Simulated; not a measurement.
# Pd2LiSi2, a composed functional: a self-consistent calculation at fixed positions

Program: an electronic-structure code (development build), plane waves with its own PAW datasets. The cell is a known structure type with other elements put in, at an estimated volume. It was generated, and needn't be a real material.

## Input

Lengths are in Å, energies in eV and positions fractional. Keys for the starting density, mixing and convergence are left out.

```yaml
crystal:
  lattice:
    - [0.0, 3.849851, 0.0]
    - [3.849851, 0.0, 0.0]
    - [1.924925, 1.924925, -4.55884]
  atoms:
    - { symbol: Pd, position: [0.75, 0.25, 0.5] }
    - { symbol: Pd, position: [0.25, 0.75, 0.5] }
    - { symbol: Li, position: [0.0, 0.0, 0.0] }
    - { symbol: Si, position: [0.38, 0.38, 0.24] }
    - { symbol: Si, position: [0.62, 0.62, 0.76] }
kpoints:
  mp_grid: { grid: [5, 5, 4], shift: [0.0, 0.0, 0.5] }
magnetization:
  spin_polarized: false
scf:
  occupations: { method: fermi_dirac, width: 0.0504 }
  lower_state_search: "off"
hamiltonian:
  pseudopotentials: { kind: paw }
  xc: { exchange: r2scan, correlation: pbe }
basis:
  ecutwfc: 500
```

## Result

- Free energy: -15455.0943 eV per cell, -3091.0189 eV per atom (its zero depends on the PAW datasets)
- Energy extrapolated to zero smearing: -15455.0888 eV per cell
- Valence electrons: 47
- k-points at the start of the run: 30
- Spin: not polarised

Electrons near each atom are the smooth valence density's integral over a sphere (radii in Å: Pd 1.40, Li 1.40, Si 1.40). The spheres may overlap, only waves up to 11 Å⁻¹ are summed, and the values aren't ionic charges.

| Atom | Electrons |
|---|---|
| Pd 1 | 18.03 |
| Pd 2 | 18.03 |
| Li 3 | 2.73 |
| Si 4 | 4.40 |
| Si 5 | 4.40 |

Long-wave Fourier components of the smooth valence density, as its integral over the cell times exp(-iG·r), in electrons:

| h k l | d, Å | Re | Im |
|---|---|---|---|
| 0 0 1 | 4.559 | -26.8 | 0.00 |
| 0 1 0 | 3.547 | -0.36 | 0.00 |
| 0 1 1 | 3.547 | -0.36 | 0.00 |
| 1 0 0 | 3.547 | -0.36 | 0.00 |
| 1 0 1 | 3.547 | -0.36 | 0.00 |
| 1 -1 0 | 2.722 | -18.1 | 0.00 |
| 1 1 1 | 2.722 | -18.1 | 0.00 |
| 0 1 2 | 2.385 | 2.12 | 0.00 |
| 1 0 -1 | 2.385 | 2.12 | 0.00 |
| 0 1 -1 | 2.385 | 2.12 | 0.00 |
| 1 0 2 | 2.385 | 2.12 | 0.00 |
| 1 -1 1 | 2.337 | 19.9 | 0.00 |
| 1 -1 -1 | 2.337 | 19.9 | 0.00 |
| 1 1 0 | 2.337 | 19.9 | 0.00 |

This state isn't known to be the ground state.
